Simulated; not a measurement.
# NS2Cl5SbBr, PBE: a self-consistent calculation at fixed positions

Program: an electronic-structure code (development build), plane waves with its own PAW datasets. The cell is a crystal's, with a point defect. It was generated, and needn't be a real material.

## Input

Lengths are in Å, energies in eV and positions fractional. Keys for the starting density, mixing and convergence are left out.

```yaml
crystal:
  lattice:
    - [0.043131, 0.072931, 7.377208]
    - [4.695957, -3.847535, 3.67583]
    - [4.611916, 3.799839, -3.619101]
  atoms:
    - { symbol: "N", position: [0.995672, 0.504262, 0.504188] }
    - { symbol: S, position: [0.182292, 0.31861, 0.676212] }
    - { symbol: S, position: [0.814036, 0.684059, 0.315524] }
    - { symbol: Cl, position: [0.297736, 0.69903, 0.293526] }
    - { symbol: Cl, position: [0.70197, 0.294416, 0.701851] }
    - { symbol: Sb, position: [0.99652, 0.999508, 0.996012] }
    - { symbol: Br, position: [0.243583, 0.177303, 0.179209] }
    - { symbol: Cl, position: [0.234177, 0.823167, 0.819909] }
    - { symbol: Cl, position: [0.755311, 0.183065, 0.179859] }
    - { symbol: Cl, position: [0.75861, 0.81781, 0.823541] }
kpoints:
  mp_grid: { grid: [4, 3, 3], shift: [0.5, 0.5, 0.5] }
magnetization:
  spin_polarized: false
scf:
  occupations: { method: fermi_dirac, width: 0.0809 }
  lower_state_search: "off"
hamiltonian:
  pseudopotentials: { kind: paw }
  xc: pbe
total_charge: 1
basis:
  ecutwfc: 420
```

## Result

- Free energy: -16856.8747 eV per cell, -1685.6875 eV per atom (its zero depends on the PAW datasets)
- Energy extrapolated to zero smearing: -16856.7771 eV per cell
- Valence electrons: 73
- k-points at the start of the run: 18
- Spin: not polarised

Electrons near each atom are the smooth valence density's integral over a sphere (radii in Å: N 1.02, S 1.32, Cl 1.28, Sb 1.40, Br 1.40). The spheres may overlap, only waves up to 11 Å⁻¹ are summed, and the values aren't ionic charges.

| Atom | Electrons |
|---|---|
| N 1 | 5.76 |
| S 2 | 6.21 |
| S 3 | 6.07 |
| Cl 4 | 6.17 |
| Cl 5 | 6.20 |
| Sb 6 | 13.27 |
| Br 7 | 5.98 |
| Cl 8 | 6.14 |
| Cl 9 | 6.11 |
| Cl 10 | 6.12 |

Long-wave Fourier components of the smooth valence density, as its integral over the cell times exp(-iG·r), in electrons:

| h k l | d, Å | Re | Im |
|---|---|---|---|
| 0 1 0 | 5.973 | 10.7 | 0.43 |
| 0 0 1 | 5.911 | 10.8 | 0.55 |
| 1 1 0 | 5.815 | 11.3 | 0.74 |
| 1 0 -1 | 5.747 | 10.6 | -0.46 |
| 1 0 0 | 5.388 | 18.0 | 0.86 |
| 1 1 -1 | 5.278 | 18.1 | 0.42 |
| 0 1 1 | 4.654 | 20.9 | 1.04 |
| 0 1 -1 | 3.859 | 19.6 | -0.12 |
| 2 1 -1 | 3.688 | 11.9 | -0.04 |
| 1 1 1 | 3.524 | 13.4 | 0.10 |
| 1 -1 -1 | 3.519 | 12.2 | -0.56 |
| 1 2 0 | 3.518 | 13.4 | -0.52 |
| 1 0 -2 | 3.463 | 12.8 | -0.62 |
| 1 -1 0 | 3.238 | 2.77 | -0.05 |

This state isn't known to be the ground state.
